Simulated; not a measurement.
# CdBr3F, r2SCAN: a self-consistent calculation at fixed positions

Program: an electronic-structure code (development build), plane waves with its own PAW datasets. The system is an isolated atom, molecule or cluster in a periodic box.

## Input

Lengths are in Å, energies in eV and positions fractional. Keys for the starting density, mixing and convergence are left out.

```yaml
crystal:
  lattice:
    - [12.609022, 0.0, 0.0]
    - [0.0, 12.300822, 0.0]
    - [0.0, 0.0, 12.49766]
  atoms:
    - { symbol: Cd, position: [0.472852837, 0.489189134, 0.486057021], spin: 0.4 }
    - { symbol: Br, position: [0.362414532, 0.525189656, 0.644434601], spin: 0.4 }
    - { symbol: Br, position: [0.372813143, 0.379260865, 0.355565399], spin: 0.4 }
    - { symbol: Br, position: [0.637585468, 0.389711243, 0.541877442], spin: 0.4 }
    - { symbol: F, position: [0.512285897, 0.620739135, 0.423127017], spin: 0.4 }
kpoints:
  mp_grid: { grid: [1, 1, 1], shift: [0.0, 0.0, 0.0] }
magnetization:
  spin_polarized: true
scf:
  occupations: { method: fermi_dirac }
hamiltonian:
  pseudopotentials: { kind: paw }
  xc: r2scan
basis:
  ecutwfc: 500
```

## Result

- Free energy: -17454.5953 eV per cell, -3490.9191 eV per atom (its zero depends on the PAW datasets)
- Energy extrapolated to zero smearing: -17454.4259 eV per cell
- Valence electrons: 48
- k-points at the start of the run: 1
- Spin: collinear
- Total spin moment of the cell: about 2.0 μB

Electrons near each atom are the smooth valence density's integral over a sphere (radii in Å: Cd 1.40, Br 1.40, F 0.96). The spheres may overlap, only waves up to 11 Å⁻¹ are summed, and the values aren't ionic charges. The spin moments are the program's own, from other spheres that don't overlap.

| Atom | Electrons | Spin moment, μB |
|---|---|---|
| Cd 1 | 19.12 | 0.10 |
| Br 2 | 5.95 | 0.35 |
| Br 3 | 5.95 | 0.35 |
| Br 4 | 5.93 | 0.37 |
| F 5 | 6.70 | 0.19 |

Long-wave Fourier components of the smooth valence density, as its integral over the cell times exp(-iG·r), in electrons:

| h k l | d, Å | Re | Im |
|---|---|---|---|
| 1 0 0 | 12.609 | -39.3 | -7.47 |
| 0 0 1 | 12.498 | -40.0 | -3.26 |
| 0 1 0 | 12.301 | -40.8 | -4.16 |
| 1 0 1 | 8.876 | 32.7 | 7.84 |
| 1 0 -1 | 8.876 | 34.8 | -0.22 |
| 1 1 0 | 8.805 | 33.9 | 8.54 |
| 1 -1 0 | 8.805 | 33.7 | 5.65 |
| 0 1 1 | 8.767 | 33.4 | 4.37 |
| 0 1 -1 | 8.767 | 35.4 | 1.52 |
| 1 1 1 | 7.198 | -30.3 | -3.52 |
| 1 1 -1 | 7.198 | -30.1 | -6.23 |
| 1 -1 1 | 7.198 | -28.5 | -9.50 |
| 1 -1 -1 | 7.198 | -28.4 | 3.04 |
| 2 0 0 | 6.304 | 21.6 | 10.6 |

This state isn't known to be the ground state.
